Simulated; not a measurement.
# Mn4Se8, a composed functional: a self-consistent calculation at fixed positions

Program: an electronic-structure code (development build), plane waves with its own PAW datasets. The cell is a known structure type with other elements put in, at an estimated volume. It was generated, and needn't be a real material.

## Input

Lengths are in Å, energies in eV and positions fractional. Keys for the starting density, mixing and convergence are left out.

```yaml
crystal:
  lattice:
    - [6.49716431, 0.0, 0.0]
    - [0.0, 6.49716431, 0.0]
    - [0.0, 0.0, 6.49716431]
  atoms:
    - { symbol: Mn, position: [0.0, 0.0, 0.0] }
    - { symbol: Mn, position: [0.5, 0.0, 0.5] }
    - { symbol: Mn, position: [0.5, 0.5, 0.0] }
    - { symbol: Mn, position: [0.0, 0.5, 0.5] }
    - { symbol: Se, position: [0.4012, 0.4012, 0.4012] }
    - { symbol: Se, position: [0.0988, 0.5988, 0.9012] }
    - { symbol: Se, position: [0.9012, 0.0988, 0.5988] }
    - { symbol: Se, position: [0.5988, 0.9012, 0.0988] }
    - { symbol: Se, position: [0.5988, 0.5988, 0.5988] }
    - { symbol: Se, position: [0.9012, 0.4012, 0.0988] }
    - { symbol: Se, position: [0.0988, 0.9012, 0.4012] }
    - { symbol: Se, position: [0.4012, 0.0988, 0.9012] }
kpoints:
  mp_grid: { grid: [3, 3, 3], shift: [0.0, 0.0, 0.0] }
magnetization:
  spin_polarized: false
scf:
  occupations: { method: fermi_dirac }
  lower_state_search: "off"
hamiltonian:
  pseudopotentials: { kind: paw }
  xc: { exchange: { rpbe: 0.46, slater: 0.54 }, correlation: pbesol }
basis:
  ecutwfc: 420
```

## Result

- Free energy: -58723.5672 eV per cell, -4893.6306 eV per atom (its zero depends on the PAW datasets)
- Energy extrapolated to zero smearing: -58723.0759 eV per cell
- Valence electrons: 188
- k-points at the start of the run: 4
- Spin: not polarised

Electrons near each atom are the smooth valence density's integral over a sphere (radii in Å: Mn 1.40, Se 1.40). The spheres may overlap, only waves up to 11 Å⁻¹ are summed, and the values aren't ionic charges.

| Atom | Electrons |
|---|---|
| Mn 1 | 13.98 |
| Mn 2 | 13.98 |
| Mn 3 | 13.98 |
| Mn 4 | 13.98 |
| Se 5 | 15.02 |
| Se 6 | 15.02 |
| Se 7 | 15.02 |
| Se 8 | 15.02 |
| Se 9 | 15.02 |
| Se 10 | 15.02 |
| Se 11 | 15.02 |
| Se 12 | 15.02 |

Long-wave Fourier components of the smooth valence density, as its integral over the cell times exp(-iG·r), in electrons:

| h k l | d, Å | Re | Im |
|---|---|---|---|
| 1 1 1 | 3.751 | -5.99 | 0.00 |
| 1 1 -1 | 3.751 | -5.99 | 0.00 |
| 1 -1 1 | 3.751 | -5.99 | 0.00 |
| 1 -1 -1 | 3.751 | -5.99 | 0.00 |
| 0 0 2 | 3.249 | 72.6 | 0.00 |
| 0 2 0 | 3.249 | 72.6 | 0.00 |
| 2 0 0 | 3.249 | 72.6 | 0.00 |
| 0 2 1 | 2.906 | 46.6 | 0.00 |
| 0 2 -1 | 2.906 | -46.6 | 0.00 |
| 1 0 2 | 2.906 | 46.6 | 0.00 |
| 1 0 -2 | 2.906 | -46.6 | 0.00 |
| 2 1 0 | 2.906 | 46.6 | 0.00 |
| 2 -1 0 | 2.906 | -46.6 | 0.00 |
| 1 1 2 | 2.652 | -35.6 | 0.00 |

This state isn't known to be the ground state.
